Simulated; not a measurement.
# SnTl2As2Se6, a composed functional: a self-consistent calculation at fixed positions

Program: an electronic-structure code (development build), plane waves with its own PAW datasets. The cell is a known structure type with other elements put in, then strained and with its atoms displaced. It was generated, and needn't be a real material.

## Input

Lengths are in Å, energies in eV and positions fractional. Keys for the starting density, mixing and convergence are left out.

```yaml
crystal:
  lattice:
    - [7.01661, 0.083645, 0.022478]
    - [-3.435867, 6.001723, -0.07072]
    - [0.024106, -0.073659, 7.697142]
  atoms:
    - { symbol: Sn, position: [0.992612, 0.993737, 0.002142] }
    - { symbol: Tl, position: [0.329842, 0.664685, 0.382804] }
    - { symbol: Tl, position: [0.662276, 0.327077, 0.61828] }
    - { symbol: As, position: [0.326562, 0.666381, 0.926488] }
    - { symbol: As, position: [0.667391, 0.337387, 0.069016] }
    - { symbol: Se, position: [0.206976, 0.335281, 0.765164] }
    - { symbol: Se, position: [0.665364, 0.87636, 0.770782] }
    - { symbol: Se, position: [0.130261, 0.795714, 0.766485] }
    - { symbol: Se, position: [0.788265, 0.66721, 0.237593] }
    - { symbol: Se, position: [0.333009, 0.128403, 0.229881] }
    - { symbol: Se, position: [0.877915, 0.207313, 0.228643] }
kpoints:
  mp_grid: { grid: [3, 3, 3], shift: [0.0, 0.0, 0.5] }
magnetization:
  spin_polarized: false
scf:
  occupations: { method: fermi_dirac }
  lower_state_search: "off"
hamiltonian:
  pseudopotentials: { kind: paw }
  xc:
    exchange: { pbe: { weight: 1.0, kappa: 1.14, mu: 0.1128 } }
    correlation: lyp
basis:
  ecutwfc: 420
```

## Result

- Free energy: -70507.3395 eV per cell, -6409.7581 eV per atom (its zero depends on the PAW datasets)
- Energy extrapolated to zero smearing: -70507.3308 eV per cell
- Valence electrons: 166
- k-points at the start of the run: 14
- Spin: not polarised

Electrons near each atom are the smooth valence density's integral over a sphere (radii in Å: Sn 1.40, Tl 1.40, As 1.40, Se 1.40). The spheres may overlap, only waves up to 11 Å⁻¹ are summed, and the values aren't ionic charges.

| Atom | Electrons |
|---|---|
| Sn 1 | 12.22 |
| Tl 2 | 11.10 |
| Tl 3 | 11.10 |
| As 4 | 14.07 |
| As 5 | 14.01 |
| Se 6 | 15.00 |
| Se 7 | 14.99 |
| Se 8 | 15.02 |
| Se 9 | 15.00 |
| Se 10 | 14.97 |
| Se 11 | 14.99 |

Long-wave Fourier components of the smooth valence density, as its integral over the cell times exp(-iG·r), in electrons:

| h k l | d, Å | Re | Im |
|---|---|---|---|
| 0 0 1 | 7.696 | 30.5 | 0.27 |
| 1 0 0 | 6.131 | 1.20 | -0.47 |
| 0 1 0 | 6.041 | 1.27 | 0.08 |
| 1 -1 0 | 6.004 | 1.07 | 0.54 |
| 1 0 -1 | 4.805 | -11.5 | 1.30 |
| 0 1 -1 | 4.798 | 27.9 | -0.45 |
| 1 0 1 | 4.786 | 28.5 | 0.09 |
| 1 -1 1 | 4.770 | -11.6 | -1.77 |
| 0 1 1 | 4.708 | -10.7 | 0.41 |
| 1 -1 -1 | 4.699 | 27.0 | 2.19 |
| 0 0 2 | 3.848 | -47.5 | -0.09 |
| 1 1 0 | 3.530 | 21.6 | 1.09 |
| 2 -1 0 | 3.507 | 21.1 | 3.11 |
| 1 -2 0 | 3.457 | 20.9 | 0.38 |

This state isn't known to be the ground state.
